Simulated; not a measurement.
# KF6Cs2, a composed functional: a self-consistent calculation at fixed positions

Program: an electronic-structure code (development build), plane waves with its own PAW datasets. The cell is a known structure type with other elements put in, then strained and with its atoms displaced. It was generated, and needn't be a real material.

## Input

Lengths are in Å, energies in eV and positions fractional. Keys for the starting density, mixing and convergence are left out.

```yaml
crystal:
  lattice:
    - [6.738737, -0.01921, 0.005768]
    - [-3.386005, 5.808926, -0.024544]
    - [0.004574, -0.019834, 5.347011]
  atoms:
    - { symbol: K, position: [0.996203, 0.991414, 0.964747] }
    - { symbol: F, position: [0.177939, 0.818511, 0.272439] }
    - { symbol: F, position: [0.172381, 0.363657, 0.270931] }
    - { symbol: F, position: [0.645454, 0.81509, 0.264898] }
    - { symbol: F, position: [0.823835, 0.170005, 0.731367] }
    - { symbol: F, position: [0.374841, 0.212202, 0.76077] }
    - { symbol: F, position: [0.826387, 0.669341, 0.760626] }
    - { symbol: Cs, position: [0.340683, 0.66454, 0.741674] }
    - { symbol: Cs, position: [0.661147, 0.323784, 0.249234] }
kpoints:
  mp_grid: { grid: [3, 3, 4], shift: [0.0, 0.5, 0.5] }
magnetization:
  spin_polarized: false
scf:
  occupations: { method: fermi_dirac }
  lower_state_search: "off"
hamiltonian:
  pseudopotentials: { kind: paw }
  xc: { exchange: r2scan, correlation: pbe }
basis:
  ecutwfc: 500
```

## Result

- Free energy: -17768.8082 eV per cell, -1974.3120 eV per atom (its zero depends on the PAW datasets)
- Energy extrapolated to zero smearing: -17768.4221 eV per cell
- Valence electrons: 69
- k-points at the start of the run: 18
- Spin: not polarised

Electrons near each atom are the smooth valence density's integral over a sphere (radii in Å: K 1.40, F 0.96, Cs 1.40). The spheres may overlap, only waves up to 11 Å⁻¹ are summed, and the values aren't ionic charges.

| Atom | Electrons |
|---|---|
| K 1 | 7.98 |
| F 2 | 6.51 |
| F 3 | 6.50 |
| F 4 | 6.51 |
| F 5 | 6.54 |
| F 6 | 6.54 |
| F 7 | 6.56 |
| Cs 8 | 6.68 |
| Cs 9 | 6.68 |

Long-wave Fourier components of the smooth valence density, as its integral over the cell times exp(-iG·r), in electrons:

| h k l | d, Å | Re | Im |
|---|---|---|---|
| 1 -1 0 | 5.841 | 5.93 | 1.17 |
| 1 0 0 | 5.812 | 3.84 | 0.78 |
| 0 1 0 | 5.799 | 3.83 | 0.81 |
| 0 0 1 | 5.347 | 4.38 | 1.67 |
| 1 -1 1 | 3.954 | 10.6 | 1.24 |
| 0 1 -1 | 3.946 | 1.29 | -1.51 |
| 1 0 -1 | 3.939 | 10.1 | 0.05 |
| 1 -1 -1 | 3.934 | 3.29 | -5.80 |
| 1 0 1 | 3.931 | 0.48 | 1.58 |
| 0 1 1 | 3.917 | 9.99 | 1.45 |
| 2 -1 0 | 3.369 | 1.77 | 1.91 |
| 1 -2 0 | 3.362 | 1.63 | -1.34 |
| 1 1 0 | 3.345 | 2.45 | 3.73 |
| 2 -2 0 | 2.921 | -12.4 | -1.39 |

This state isn't known to be the ground state.
